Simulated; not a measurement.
# Sn2H8, LDA with spin-orbit coupling: a self-consistent calculation at fixed positions

Program: an electronic-structure code (development build), plane waves with its own PAW datasets. The cell is a crystal's, with a point defect. It was generated, and needn't be a real material.

## Input

Lengths are in Å, energies in eV and positions fractional. Keys for the starting density, mixing and convergence are left out.

```yaml
crystal:
  lattice:
    - [0.11985, 4.398826, 0.092574]
    - [4.36882, -2.08247, -0.08623]
    - [-0.024221, 2.039893, -7.778314]
  atoms:
    - { symbol: Sn, position: [0.905413, 0.770979, 0.759162] }
    - { symbol: H, position: [0.06939, 0.265066, 0.257539] }
    - { symbol: H, position: [0.960709, 0.435974, 0.802398] }
    - { symbol: H, position: [0.30477, 0.05216, 0.705063] }
    - { symbol: H, position: [0.059272, 0.566804, 0.192336] }
    - { symbol: H, position: [0.670262, 0.944195, 0.301173] }
    - { symbol: H, position: [0.772834, 0.640949, 0.568806] }
    - { symbol: H, position: [0.665432, 0.836571, 0.924519] }
    - { symbol: Sn, position: [0.218407, 0.356622, 0.425234] }
    - { symbol: H, position: [0.311632, 0.149617, 0.0866] }
kpoints:
  mp_grid: { grid: [5, 4, 3], shift: [0.0, 0.0, 0.5] }
magnetization:
  noncollinear: true
  spin_orbit: true
scf:
  occupations: { method: fermi_dirac }
hamiltonian:
  pseudopotentials: { kind: paw_fr }
  xc: lda
basis:
  ecutwfc: 420
```

## Result

- Free energy: -11879.0145 eV per cell, -1187.9014 eV per atom (its zero depends on the PAW datasets)
- Energy extrapolated to zero smearing: -11878.9979 eV per cell
- Valence electrons: 36
- k-points at the start of the run: 31
- Spin: spinor wavefunctions, with every site's spin moment under 0.01 μB

Electrons near each atom are the smooth valence density's integral over a sphere (radii in Å: Sn 1.40, H 0.66). The spheres may overlap, only waves up to 11 Å⁻¹ are summed, and the values aren't ionic charges.

| Atom | Electrons |
|---|---|
| Sn 1 | 12.66 |
| H 2 | 0.64 |
| H 3 | 0.60 |
| H 4 | 0.63 |
| H 5 | 0.45 |
| H 6 | 0.46 |
| H 7 | 0.62 |
| H 8 | 0.67 |
| Sn 9 | 12.15 |
| H 10 | 0.45 |

Long-wave Fourier components of the smooth valence density, as its integral over the cell times exp(-iG·r), in electrons:

| h k l | d, Å | Re | Im |
|---|---|---|---|
| 0 0 1 | 7.820 | -9.65 | 6.25 |
| 0 1 0 | 4.424 | -4.73 | 2.17 |
| 1 0 0 | 3.930 | 11.0 | -3.80 |
| 0 0 2 | 3.910 | -5.96 | 8.43 |
| 1 0 1 | 3.858 | -11.4 | 14.8 |
| 0 1 -1 | 3.851 | 19.3 | 3.08 |
| 0 1 1 | 3.850 | -7.95 | 10.6 |
| 1 -1 0 | 3.773 | 12.4 | 0.30 |
| 1 -1 1 | 3.709 | 6.58 | -2.80 |
| 1 0 -1 | 3.244 | 7.84 | 1.21 |
| 1 -1 -1 | 3.154 | -15.5 | -8.78 |
| 1 0 2 | 3.126 | -2.82 | -6.55 |
| 1 -1 2 | 3.046 | -7.38 | 13.5 |
| 0 1 -2 | 2.930 | -7.60 | -6.98 |

This state isn't known to be the ground state.
